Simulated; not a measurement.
# Te6Be2Ge2, r2SCAN: a self-consistent calculation at fixed positions

Program: an electronic-structure code (development build), plane waves with its own PAW datasets. The cell is a known structure type with other elements put in, at an estimated volume. It was generated, and needn't be a real material.

## Input

Lengths are in Å, energies in eV and positions fractional. Keys for the starting density, mixing and convergence are left out.

```yaml
crystal:
  lattice:
    - [6.787163, 0.0, 0.0]
    - [-3.393581, 5.877858, 0.0]
    - [-3.393581, 1.959286, 6.792775]
  atoms:
    - { symbol: Te, position: [0.9112, 0.7188, 0.7446] }
    - { symbol: Te, position: [0.2812, 0.4478, 0.7446] }
    - { symbol: Te, position: [0.5522, 0.0888, 0.7446] }
    - { symbol: Te, position: [0.0888, 0.2812, 0.2554] }
    - { symbol: Te, position: [0.7188, 0.5522, 0.2554] }
    - { symbol: Te, position: [0.4478, 0.9112, 0.2554] }
    - { symbol: Be, position: [0.3302, 0.6698, 0.9906] }
    - { symbol: Be, position: [0.6698, 0.3302, 0.0094] }
    - { symbol: Ge, position: [0.059, 0.941, 0.177] }
    - { symbol: Ge, position: [0.941, 0.059, 0.823] }
kpoints:
  mp_grid: { grid: [3, 3, 3], shift: [0.0, 0.0, 0.0] }
magnetization:
  spin_polarized: false
scf:
  occupations: { method: fermi_dirac, width: 0.0133 }
  lower_state_search: "off"
hamiltonian:
  pseudopotentials: { kind: paw }
  xc: r2scan
basis:
  ecutwfc: 500
```

## Result

- Free energy: -50760.7934 eV per cell, -5076.0793 eV per atom (its zero depends on the PAW datasets)
- Energy extrapolated to zero smearing: -50760.7907 eV per cell
- Valence electrons: 128
- k-points at the start of the run: 6
- Spin: not polarised

Electrons near each atom are the smooth valence density's integral over a sphere (radii in Å: Te 1.40, Be 1.31, Ge 1.40). The spheres may overlap, only waves up to 11 Å⁻¹ are summed, and the values aren't ionic charges.

| Atom | Electrons |
|---|---|
| Te 1 | 14.11 |
| Te 2 | 14.11 |
| Te 3 | 14.11 |
| Te 4 | 14.11 |
| Te 5 | 14.11 |
| Te 6 | 14.11 |
| Be 7 | 1.40 |
| Be 8 | 1.40 |
| Ge 9 | 13.17 |
| Ge 10 | 13.17 |

Long-wave Fourier components of the smooth valence density, as its integral over the cell times exp(-iG·r), in electrons:

| h k l | d, Å | Re | Im |
|---|---|---|---|
| 0 0 1 | 6.793 | 11.4 | 0.00 |
| 0 1 0 | 5.648 | 13.7 | 0.00 |
| 1 0 0 | 5.648 | 13.7 | 0.00 |
| 1 -1 -1 | 5.648 | 13.7 | 0.00 |
| 1 0 -1 | 5.091 | 13.3 | 0.00 |
| 0 1 1 | 5.091 | 13.3 | 0.00 |
| 1 -1 0 | 5.091 | 13.3 | 0.00 |
| 0 1 -1 | 3.850 | 4.41 | 0.00 |
| 1 0 1 | 3.850 | 4.41 | 0.00 |
| 1 -1 -2 | 3.850 | 4.41 | 0.00 |
| 0 0 2 | 3.396 | -72.9 | 0.00 |
| 1 1 0 | 3.394 | -8.17 | 0.00 |
| 1 -2 -1 | 3.394 | -8.17 | 0.00 |
| 2 -1 -1 | 3.394 | -8.17 | 0.00 |

This state isn't known to be the ground state.
